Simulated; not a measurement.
# Zn2Cl8Ca2, r2SCAN: a self-consistent calculation at fixed positions

Program: an electronic-structure code (development build), plane waves with its own PAW datasets. The cell is a known structure type with other elements put in, then strained and with its atoms displaced. It was generated, and needn't be a real material.

## Input

Lengths are in Å, energies in eV and positions fractional. Keys for the starting density, mixing and convergence are left out.

```yaml
crystal:
  lattice:
    - [-0.110501, 6.271622, 0.002887]
    - [6.301785, -0.110501, -0.0485]
    - [3.145809, 3.077574, -6.51617]
  atoms:
    - { symbol: Zn, position: [0.970964, 0.007869, 0.017513] }
    - { symbol: Zn, position: [0.727432, 0.263439, 0.495728] }
    - { symbol: Cl, position: [0.275192, 0.389488, 0.813654] }
    - { symbol: Cl, position: [0.125573, 0.168152, 0.322742] }
    - { symbol: Cl, position: [0.9336, 0.855626, 0.808492] }
    - { symbol: Cl, position: [0.568448, 0.491281, 0.33384] }
    - { symbol: Cl, position: [0.476644, 0.871161, 0.678266] }
    - { symbol: Cl, position: [0.641945, 0.056138, 0.175317] }
    - { symbol: Cl, position: [0.824191, 0.40301, 0.694121] }
    - { symbol: Cl, position: [0.199909, 0.751547, 0.180928] }
    - { symbol: Ca, position: [0.495158, 0.520646, 0.018811] }
    - { symbol: Ca, position: [0.243287, 0.73658, 0.507031] }
kpoints:
  mp_grid: { grid: [3, 3, 3], shift: [0.0, 0.5, 0.0] }
magnetization:
  spin_polarized: false
scf:
  occupations: { method: fermi_dirac }
  lower_state_search: "off"
hamiltonian:
  pseudopotentials: { kind: paw }
  xc: r2scan
total_charge: 1
basis:
  ecutwfc: 500
```

## Result

- Free energy: -18989.3901 eV per cell, -1582.4492 eV per atom (its zero depends on the PAW datasets)
- Energy extrapolated to zero smearing: -18989.2622 eV per cell
- Valence electrons: 99
- k-points at the start of the run: 14
- Spin: not polarised

Electrons near each atom are the smooth valence density's integral over a sphere (radii in Å: Zn 1.40, Cl 1.28, Ca 1.40). The spheres may overlap, only waves up to 11 Å⁻¹ are summed, and the values aren't ionic charges.

| Atom | Electrons |
|---|---|
| Zn 1 | 11.32 |
| Zn 2 | 11.30 |
| Cl 3 | 6.22 |
| Cl 4 | 6.20 |
| Cl 5 | 6.23 |
| Cl 6 | 6.37 |
| Cl 7 | 6.24 |
| Cl 8 | 6.34 |
| Cl 9 | 6.21 |
| Cl 10 | 6.24 |
| Ca 11 | 8.42 |
| Ca 12 | 8.48 |

Long-wave Fourier components of the smooth valence density, as its integral over the cell times exp(-iG·r), in electrons:

| h k l | d, Å | Re | Im |
|---|---|---|---|
| 0 0 1 | 6.493 | -0.75 | -1.28 |
| 0 1 1 | 5.702 | 4.26 | 2.11 |
| 1 0 0 | 5.646 | -0.58 | 2.25 |
| 1 0 1 | 5.644 | 3.77 | 0.52 |
| 0 1 0 | 5.633 | 1.92 | -1.78 |
| 1 -1 0 | 4.523 | -0.07 | 3.22 |
| 1 1 1 | 4.367 | -0.60 | 1.23 |
| 1 -1 -1 | 3.732 | 29.9 | 7.79 |
| 1 -1 1 | 3.692 | 27.9 | 3.95 |
| 1 1 2 | 3.641 | 27.1 | -0.59 |
| 1 1 0 | 3.606 | 33.2 | 1.69 |
| 0 1 2 | 3.593 | 8.01 | -8.97 |
| 1 0 -1 | 3.563 | 7.86 | -5.70 |
| 1 0 2 | 3.561 | 4.60 | 8.69 |

This state isn't known to be the ground state.
